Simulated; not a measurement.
# CuLa, PBE: a self-consistent calculation at fixed positions

Program: an electronic-structure code (development build), plane waves with its own PAW datasets. The system is an isolated atom, molecule or cluster in a periodic box.

## Input

Lengths are in Å, energies in eV and positions fractional. Keys for the starting density, mixing and convergence are left out.

```yaml
crystal:
  lattice:
    - [11.103215, 0.0, 0.0]
    - [0.0, 13.013453, 0.0]
    - [0.0, 0.0, 11.201426]
  atoms:
    - { symbol: Cu, position: [0.080974, 0.277159, 0.81952] }
    - { symbol: La, position: [0.052673, 0.557648, 0.789902] }
kpoints:
  mp_grid: { grid: [1, 1, 1], shift: [0.0, 0.0, 0.0] }
magnetization:
  spin_polarized: false
scf:
  occupations: { method: fermi_dirac }
  lower_state_search: "off"
hamiltonian:
  pseudopotentials: { kind: paw }
  xc: pbe
basis:
  ecutwfc: 420
```

## Result

- Free energy: -12868.9903 eV per cell, -6434.4952 eV per atom (its zero depends on the PAW datasets)
- Energy extrapolated to zero smearing: -12868.8103 eV per cell
- Valence electrons: 30
- k-points at the start of the run: 1
- Spin: not polarised

Electrons near each atom are the smooth valence density's integral over a sphere (radii in Å: Cu 1.40, La 1.40). The spheres may overlap, only waves up to 11 Å⁻¹ are summed, and the values aren't ionic charges.

| Atom | Electrons |
|---|---|
| Cu 1 | 18.00 |
| La 2 | 8.06 |

Long-wave Fourier components of the smooth valence density, as its integral over the cell times exp(-iG·r), in electrons:

| h k l | d, Å | Re | Im |
|---|---|---|---|
| 0 1 0 | 13.014 | -12.7 | -15.1 |
| 0 0 1 | 11.201 | 10.4 | 26.4 |
| 1 0 0 | 11.103 | 25.6 | -12.3 |
| 0 1 1 | 8.490 | 9.91 | -18.1 |
| 0 1 -1 | 8.490 | -16.9 | 4.30 |
| 1 1 0 | 8.447 | -18.7 | -8.54 |
| 1 -1 0 | 8.447 | -3.06 | 17.2 |
| 1 0 1 | 7.886 | 19.7 | 18.1 |
| 1 0 -1 | 7.886 | -2.03 | -27.1 |
| 1 1 1 | 6.744 | 1.13 | -21.1 |
| 1 1 -1 | 6.744 | -13.9 | 12.0 |
| 1 -1 1 | 6.744 | -14.8 | 4.40 |
| 1 -1 -1 | 6.744 | 15.7 | 9.88 |
| 0 2 0 | 6.507 | -10.6 | 0.64 |

This state isn't known to be the ground state.
